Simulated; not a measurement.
# TiTe, r2SCAN +U: a self-consistent calculation at fixed positions

Program: an electronic-structure code (development build), plane waves with its own PAW datasets. The cell is a known structure type with other elements put in, at an estimated volume. It was generated, and needn't be a real material.

## Input

Lengths are in Å, energies in eV and positions fractional. Keys for the starting density, mixing and convergence are left out.

```yaml
crystal:
  lattice:
    - [0.0, 2.98553544, 2.98553544]
    - [2.98553544, 0.0, 2.98553544]
    - [2.98553544, 2.98553544, 0.0]
  atoms:
    - { symbol: Ti, position: [0.0, 0.0, 0.0] }
    - { symbol: Te, position: [0.5, 0.5, 0.5] }
kpoints:
  mp_grid: { grid: [5, 5, 5], shift: [0.0, 0.0, 0.0] }
magnetization:
  spin_polarized: false
scf:
  occupations: { method: gaussian, width: 0.2863 }
  lower_state_search: "off"
hamiltonian:
  pseudopotentials: { kind: paw }
  xc: r2scan
  hubbard:
    projectors: all-electron-ortho-atomic
    sites: [{ species: Ti, l: d, u: 7.36, j: 0.84 }]
basis:
  ecutwfc: 500
```

## Result

- Free energy: -9493.6027 eV per cell, -4746.8014 eV per atom (its zero depends on the PAW datasets)
- Energy extrapolated to zero smearing: -9493.5132 eV per cell
- Valence electrons: 28
- k-points at the start of the run: 10
- Spin: not polarised

Electrons near each atom are the smooth valence density's integral over a sphere (radii in Å: Ti 1.40, Te 1.40). The spheres may overlap, only waves up to 11 Å⁻¹ are summed, and the values aren't ionic charges.

| Atom | Electrons |
|---|---|
| Ti 1 | 10.38 |
| Te 2 | 14.29 |

Eigenvalues of the Hubbard occupation matrices (for one spin):

- Ti 1 3d: 0.11 0.11 0.36 0.36 0.36

Long-wave Fourier components of the smooth valence density, as its integral over the cell times exp(-iG·r), in electrons:

| h k l | d, Å | Re | Im |
|---|---|---|---|
| 0 0 1 | 3.447 | -2.65 | 0.00 |
| 0 1 0 | 3.447 | -2.65 | 0.00 |
| 1 0 0 | 3.447 | -2.65 | 0.00 |
| 1 1 1 | 3.447 | -2.65 | 0.00 |
| 0 1 1 | 2.986 | 16.5 | 0.00 |
| 1 0 1 | 2.986 | 16.5 | 0.00 |
| 1 1 0 | 2.986 | 16.5 | 0.00 |
| 0 1 -1 | 2.111 | 11.6 | 0.00 |
| 1 0 -1 | 2.111 | 11.6 | 0.00 |
| 1 1 2 | 2.111 | 11.6 | 0.00 |
| 1 2 1 | 2.111 | 11.6 | 0.00 |
| 1 -1 0 | 2.111 | 11.6 | 0.00 |
| 2 1 1 | 2.111 | 11.6 | 0.00 |
| 0 1 2 | 1.800 | -0.87 | 0.00 |

A later search on this cell and these settings reached a state 1032 meV per atom lower, so the state above isn't the ground state.
